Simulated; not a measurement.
# O4I2Bi2Ba2, PBE: a self-consistent calculation at fixed positions

Program: an electronic-structure code (development build), plane waves with its own PAW datasets. The cell is strained, with displaced atoms. It was generated, and needn't be a real material.

## Input

Lengths are in Å, energies in eV and positions fractional. Keys for the starting density, mixing and convergence are left out.

```yaml
crystal:
  lattice:
    - [5.857864, -0.003767, 0.000109]
    - [2.933299, -6.790571, -0.001929]
    - [-0.000105, -0.001647, -5.653258]
  atoms:
    - { symbol: O, position: [0.272635, 0.989518, 0.032924] }
    - { symbol: O, position: [0.764875, 0.021383, 0.48842] }
    - { symbol: O, position: [0.7816, 0.006525, 0.989689] }
    - { symbol: O, position: [0.235611, 0.99629, 0.518924] }
    - { symbol: I, position: [0.760715, 0.509896, 0.743286] }
    - { symbol: I, position: [0.249816, 0.440486, 0.256587] }
    - { symbol: Bi, position: [0.073471, 0.879076, 0.754456] }
    - { symbol: Bi, position: [0.941093, 0.126206, 0.210451] }
    - { symbol: Ba, position: [0.415293, 0.185788, 0.774557] }
    - { symbol: Ba, position: [0.607708, 0.789373, 0.265973] }
kpoints:
  mp_grid: { grid: [4, 3, 3], shift: [0.5, 0.5, 0.0] }
magnetization:
  spin_polarized: false
scf:
  occupations: { method: fermi_dirac, width: 0.0751 }
  lower_state_search: "off"
hamiltonian:
  pseudopotentials: { kind: paw }
  xc: pbe
basis:
  ecutwfc: 420
```

## Result

- Free energy: -53993.0939 eV per cell, -5399.3094 eV per atom (its zero depends on the PAW datasets)
- Energy extrapolated to zero smearing: -53993.0939 eV per cell
- Valence electrons: 108
- k-points at the start of the run: 18
- Spin: not polarised

Electrons near each atom are the smooth valence density's integral over a sphere (radii in Å: O 0.95, I 1.40, Bi 1.40, Ba 1.40). The spheres may overlap, only waves up to 11 Å⁻¹ are summed, and the values aren't ionic charges.

| Atom | Electrons |
|---|---|
| O 1 | 5.77 |
| O 2 | 5.68 |
| O 3 | 5.85 |
| O 4 | 5.73 |
| I 5 | 15.17 |
| I 6 | 15.19 |
| Bi 7 | 13.03 |
| Bi 8 | 13.12 |
| Ba 9 | 7.55 |
| Ba 10 | 7.49 |

Long-wave Fourier components of the smooth valence density, as the integral over the cell of the density times exp(-iG·r), in electrons:

| h k l | d, Å | Re | Im |
|---|---|---|---|
| 0 1 0 | 6.789 | 16.8 | -5.08 |
| 0 0 1 | 5.653 | 2.29 | -0.21 |
| 1 1 0 | 5.381 | 6.67 | -2.54 |
| 1 0 0 | 5.376 | 12.5 | -0.30 |
| 0 1 1 | 4.346 | -6.29 | -2.17 |
| 0 1 -1 | 4.343 | 12.6 | -2.04 |
| 1 1 1 | 3.898 | 11.8 | 3.69 |
| 1 1 -1 | 3.897 | -8.68 | -3.81 |
| 1 0 -1 | 3.896 | 12.8 | -0.53 |
| 1 0 1 | 3.895 | -9.74 | 0.53 |
| 1 2 0 | 3.584 | 24.3 | 2.07 |
| 1 -1 0 | 3.579 | 13.2 | -1.37 |
| 0 2 0 | 3.394 | 31.9 | 4.32 |
| 1 2 1 | 3.027 | -39.4 | -5.00 |

This state isn't known to be the ground state.
